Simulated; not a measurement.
# H3Y4C2, r2SCAN: a self-consistent calculation at fixed positions

Program: an electronic-structure code (development build), plane waves with its own PAW datasets. The cell is a crystal's, with a point defect. It was generated, and needn't be a real material.

## Input

Lengths are in Å, energies in eV and positions fractional. Keys for the starting density, mixing and convergence are left out.

```yaml
crystal:
  lattice:
    - [5.704351, 3.172192, 0.023423]
    - [-1.808513, 3.01122, 0.055255]
    - [1.921807, 3.181305, 5.947126]
  atoms:
    - { symbol: H, position: [0.818724, 0.218859, 0.631432] }
    - { symbol: H, position: [0.154479, 0.800012, 0.410775] }
    - { symbol: H, position: [0.548013, 0.305165, 0.463369] }
    - { symbol: "Y", position: [0.050657, 0.392227, 0.171854] }
    - { symbol: "Y", position: [0.561131, 0.884161, 0.246254] }
    - { symbol: "Y", position: [0.479285, 0.055705, 0.73646] }
    - { symbol: "Y", position: [0.90787, 0.582884, 0.808355] }
    - { symbol: C, position: [0.979778, 0.020988, 0.030548] }
    - { symbol: C, position: [0.496818, 0.504519, 0.986368] }
kpoints:
  mp_grid: { grid: [3, 5, 3], shift: [0.0, 0.0, 0.0] }
magnetization:
  spin_polarized: false
scf:
  occupations: { method: tetrahedron }
  lower_state_search: "off"
hamiltonian:
  pseudopotentials: { kind: paw }
  xc: r2scan
basis:
  ecutwfc: 500
```

## Result

- Free energy: -15991.6962 eV per cell, -1776.8551 eV per atom (its zero depends on the PAW datasets)
- Valence electrons: 55
- k-points at the start of the run: 23
- Spin: not polarised

Electrons near each atom are the smooth valence density's integral over a sphere (radii in Å: H 0.66, Y 1.40, C 1.06). The spheres may overlap, only waves up to 11 Å⁻¹ are summed, and the values aren't ionic charges.

| Atom | Electrons |
|---|---|
| H 1 | 0.71 |
| H 2 | 0.64 |
| H 3 | 0.79 |
| Y 4 | 9.33 |
| Y 5 | 8.96 |
| Y 6 | 9.18 |
| Y 7 | 9.05 |
| C 8 | 3.97 |
| C 9 | 3.68 |

Long-wave Fourier components of the smooth valence density, as its integral over the cell times exp(-iG·r), in electrons:

| h k l | d, Å | Re | Im |
|---|---|---|---|
| 0 0 1 | 5.905 | 11.8 | -0.01 |
| 1 0 1 | 5.730 | 3.63 | -1.08 |
| 1 0 0 | 5.691 | -1.09 | 4.89 |
| 0 1 1 | 3.393 | -3.79 | -0.41 |
| 1 0 2 | 3.383 | 1.54 | -4.78 |
| 1 0 -1 | 3.359 | 7.48 | 2.02 |
| 0 1 0 | 3.336 | 0.29 | 0.00 |
| 2 0 1 | 3.262 | -6.34 | 0.34 |
| 1 -1 0 | 3.135 | -8.82 | 1.97 |
| 1 1 1 | 3.048 | -4.51 | -2.93 |
| 0 0 2 | 2.953 | -11.3 | -2.19 |
| 2 0 2 | 2.865 | -11.0 | -2.57 |
| 2 0 0 | 2.845 | 18.9 | -0.46 |
| 1 -1 -1 | 2.797 | -10.0 | 4.71 |

This state isn't known to be the ground state.
